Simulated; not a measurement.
# RbAgCd3Se3, r2SCAN: a self-consistent calculation at fixed positions

Program: an electronic-structure code (development build), plane waves with its own PAW datasets. The cell is a crystal's, with a point defect. It was generated, and needn't be a real material.

## Input

Lengths are in Å, energies in eV and positions fractional. Keys for the starting density, mixing and convergence are left out.

```yaml
crystal:
  lattice:
    - [4.305806, -0.07373, 0.008322]
    - [-2.216755, 3.77162, 0.088546]
    - [-2.151286, 1.57637, 12.549691]
  atoms:
    - { symbol: Rb, position: [0.463625, 0.475434, 0.506408] }
    - { symbol: Ag, position: [0.079795, 0.886467, 0.26638] }
    - { symbol: Cd, position: [0.921932, 0.07938, 0.725202] }
    - { symbol: Cd, position: [0.354, 0.715405, 0.905026] }
    - { symbol: Cd, position: [0.6744, 0.314714, 0.090777] }
    - { symbol: Se, position: [0.220105, 0.738287, 0.688987] }
    - { symbol: Se, position: [0.79872, 0.252161, 0.303871] }
    - { symbol: Se, position: [0.059221, 0.019595, 0.998952] }
kpoints:
  mp_grid: { grid: [5, 5, 2], shift: [0.0, 0.5, 0.0] }
magnetization:
  spin_polarized: false
scf:
  occupations: { method: fermi_dirac, width: 0.03 }
  lower_state_search: "off"
hamiltonian:
  pseudopotentials: { kind: paw }
  xc: r2scan
total_charge: 1
basis:
  ecutwfc: 500
```

## Result

- Free energy: -52133.8998 eV per cell, -6516.7375 eV per atom (its zero depends on the PAW datasets)
- Energy extrapolated to zero smearing: -52133.8949 eV per cell
- Valence electrons: 135
- k-points at the start of the run: 26
- Spin: not polarised

Electrons near each atom are the smooth valence density's integral over a sphere (radii in Å: Rb 1.40, Ag 1.40, Cd 1.40, Se 1.40). The spheres may overlap, only waves up to 11 Å⁻¹ are summed, and the values aren't ionic charges.

| Atom | Electrons |
|---|---|
| Rb 1 | 7.46 |
| Ag 2 | 18.14 |
| Cd 3 | 18.81 |
| Cd 4 | 18.68 |
| Cd 5 | 18.72 |
| Se 6 | 15.22 |
| Se 7 | 15.16 |
| Se 8 | 15.12 |

Long-wave Fourier components of the smooth valence density, as its integral over the cell times exp(-iG·r), in electrons:

| h k l | d, Å | Re | Im |
|---|---|---|---|
| 0 0 1 | 12.512 | 23.6 | 1.32 |
| 0 0 2 | 6.256 | -19.9 | -2.87 |
| 0 0 3 | 4.171 | 36.2 | 2.59 |
| 1 -1 -1 | 3.773 | 31.5 | -7.96 |
| 1 -1 0 | 3.696 | -12.9 | -1.40 |
| 0 1 0 | 3.694 | 20.8 | 0.76 |
| 0 1 1 | 3.693 | -15.4 | 2.38 |
| 1 0 0 | 3.666 | 22.0 | -4.35 |
| 1 0 -1 | 3.586 | -24.5 | 0.58 |
| 1 -1 -2 | 3.535 | 31.7 | -2.87 |
| 1 0 1 | 3.454 | 19.2 | -3.77 |
| 0 1 -1 | 3.410 | 27.7 | -3.40 |
| 0 1 2 | 3.407 | -31.9 | -2.46 |
| 1 -1 1 | 3.352 | -34.8 | -1.78 |

This state isn't known to be the ground state.
